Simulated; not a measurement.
# F8C2Ir, PBE: a self-consistent calculation at fixed positions

Program: an electronic-structure code (development build), plane waves with its own PAW datasets. The cell is a crystal's, with a point defect. It was generated, and needn't be a real material.

## Input

Lengths are in Å, energies in eV and positions fractional. Keys for the starting density, mixing and convergence are left out.

```yaml
crystal:
  lattice:
    - [0.000321, 4.622239, 0.0012]
    - [4.514729, -2.310806, 0.003956]
    - [0.072776, 2.309095, -7.869554]
  atoms:
    - { symbol: F, position: [0.239768, 0.801107, 0.604679] }
    - { symbol: F, position: [0.041352, 0.67941, 0.891821] }
    - { symbol: F, position: [0.750091, 0.191152, 0.390195] }
    - { symbol: F, position: [0.957997, 0.326054, 0.109923] }
    - { symbol: C, position: [0.320359, 0.753922, 0.747107] }
    - { symbol: C, position: [0.677072, 0.252501, 0.244105] }
    - { symbol: F, position: [0.401789, 0.512645, 0.714013] }
    - { symbol: F, position: [0.616629, 0.010623, 0.789695] }
    - { symbol: F, position: [0.602675, 0.488359, 0.282797] }
    - { symbol: F, position: [0.379769, 0.992434, 0.219693] }
    - { symbol: Ir, position: [0.12192, 0.148596, 0.51872] }
kpoints:
  mp_grid: { grid: [5, 4, 3], shift: [0.5, 0.5, 0.0] }
magnetization:
  spin_polarized: false
scf:
  occupations: { method: fermi_dirac }
  lower_state_search: "off"
hamiltonian:
  pseudopotentials: { kind: paw }
  xc: pbe
total_charge: 1
basis:
  ecutwfc: 420
```

## Result

- Free energy: -18893.6868 eV per cell, -1717.6079 eV per atom (its zero depends on the PAW datasets)
- Energy extrapolated to zero smearing: -18893.5077 eV per cell
- Valence electrons: 80
- k-points at the start of the run: 30
- Spin: not polarised

Electrons near each atom are the smooth valence density's integral over a sphere (radii in Å: F 0.96, C 1.06, Ir 1.40). The spheres may overlap, only waves up to 11 Å⁻¹ are summed, and the values aren't ionic charges.

| Atom | Electrons |
|---|---|
| F 1 | 6.77 |
| F 2 | 6.71 |
| F 3 | 6.76 |
| F 4 | 6.76 |
| C 5 | 4.89 |
| C 6 | 5.17 |
| F 7 | 6.74 |
| F 8 | 6.66 |
| F 9 | 6.78 |
| F 10 | 6.70 |
| Ir 11 | 15.35 |

Long-wave Fourier components of the smooth valence density, as its integral over the cell times exp(-iG·r), in electrons:

| h k l | d, Å | Re | Im |
|---|---|---|---|
| 0 0 1 | 7.870 | -15.2 | 1.45 |
| 0 1 0 | 4.515 | 6.51 | -10.4 |
| 1 -1 0 | 3.985 | -11.5 | 1.38 |
| 1 0 1 | 3.984 | 13.8 | 10.1 |
| 1 0 0 | 3.978 | 0.16 | -8.40 |
| 1 -1 1 | 3.976 | -22.4 | -0.36 |
| 0 0 2 | 3.935 | -9.49 | -2.59 |
| 0 1 1 | 3.930 | -26.9 | 10.2 |
| 0 1 -1 | 3.902 | 8.39 | 8.65 |
| 1 -1 -1 | 3.244 | -3.77 | -3.19 |
| 1 0 2 | 3.243 | 11.4 | -9.84 |
| 1 0 -1 | 3.233 | -11.6 | 6.69 |
| 1 -1 2 | 3.231 | 14.9 | -0.87 |
| 0 1 2 | 2.979 | 4.73 | -7.42 |

This state isn't known to be the ground state.
